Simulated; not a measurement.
# Cr2Li2O4, PBE with spin-orbit coupling: a self-consistent calculation at fixed positions

Program: an electronic-structure code (development build), plane waves with its own PAW datasets. The cell is a known structure type with other elements put in, at an estimated volume. It was generated, and needn't be a real material.

## Input

Lengths are in Å, energies in eV and positions fractional. Keys for the starting density, mixing and convergence are left out.

```yaml
crystal:
  lattice:
    - [4.503522, -2.600113, 0.0]
    - [-1.501174, 0.866704, 4.738808]
    - [1.501174, 2.600113, 0.0]
  atoms:
    - { symbol: Cr, position: [0.0, 0.0, 0.0], spin: 3, spin_axis: [0.5, 0.86603, 0.0] }
    - { symbol: Cr, position: [0.5, 0.0, 0.5], spin: -3, spin_axis: [0.5, 0.86603, 0.0] }
    - { symbol: Li, position: [0.0, 0.5, 0.5] }
    - { symbol: Li, position: [0.5, 0.5, 0.0] }
    - { symbol: O, position: [0.25, 0.75, 0.0] }
    - { symbol: O, position: [0.75, 0.75, 0.5] }
    - { symbol: O, position: [0.25, 0.25, 0.5] }
    - { symbol: O, position: [0.75, 0.25, 0.0] }
kpoints:
  mp_grid: { grid: [4, 4, 6], shift: [0.0, 0.5, 0.5] }
magnetization:
  noncollinear: true
  spin_orbit: true
scf:
  occupations: { method: fermi_dirac }
hamiltonian:
  pseudopotentials: { kind: paw_fr }
  xc: pbe
basis:
  ecutwfc: 420
```

## Result

- Free energy: -9440.8439 eV per cell, -1180.1055 eV per atom (its zero depends on the PAW datasets)
- Energy extrapolated to zero smearing: -9440.8438 eV per cell
- Valence electrons: 58
- k-points at the start of the run: 48
- Spin: spinor wavefunctions
- Total spin moment of the cell: about (0.0, 0.0, 0.0) μB

Electrons near each atom are the smooth valence density's integral over a sphere (radii in Å: Cr 1.40, Li 1.40, O 0.95). The spheres may overlap, only waves up to 11 Å⁻¹ are summed, and the values aren't ionic charges. The spin moments are the program's own, under a smooth weight round each atom that overlaps its neighbours', so an atom can show some of a neighbour's spin and they needn't add up to the total.

| Atom | Electrons | Spin moment (x, y, z), μB |
|---|---|---|
| Cr 1 | 13.54 | 1.28, 2.18, 0.00 |
| Cr 2 | 13.54 | -1.28, -2.18, 0.00 |
| Li 3 | 3.43 | 0.01, 0.01, 0.00 |
| Li 4 | 3.43 | -0.01, -0.01, 0.00 |
| O 5 | 5.66 | -0.04, -0.07, 0.00 |
| O 6 | 5.66 | 0.04, 0.07, 0.00 |
| O 7 | 5.66 | 0.04, 0.07, 0.00 |
| O 8 | 5.66 | -0.04, -0.07, 0.00 |

Long-wave Fourier components of the smooth valence density, as its integral over the cell times exp(-iG·r), in electrons:

| h k l | d, Å | Re | Im |
|---|---|---|---|
| 0 1 0 | 4.739 | 18.3 | 0.00 |
| 1 0 -1 | 2.558 | 13.2 | 0.00 |
| 1 0 1 | 2.558 | 13.2 | 0.00 |
| 2 -1 0 | 2.558 | 13.2 | 0.00 |
| 1 -1 -1 | 2.442 | 4.11 | 0.00 |
| 1 -1 1 | 2.442 | 4.11 | 0.00 |
| 2 0 0 | 2.442 | 4.13 | 0.00 |
| 0 2 0 | 2.369 | 4.20 | 0.00 |
| 1 1 -1 | 2.099 | 29.8 | 0.00 |
| 2 -2 0 | 2.099 | 29.8 | 0.00 |
| 1 1 1 | 2.099 | 29.8 | 0.00 |
| 1 -2 -1 | 1.919 | 9.77 | 0.00 |
| 1 -2 1 | 1.919 | 9.77 | 0.00 |
| 2 1 0 | 1.919 | 9.80 | 0.00 |

This state isn't known to be the ground state.
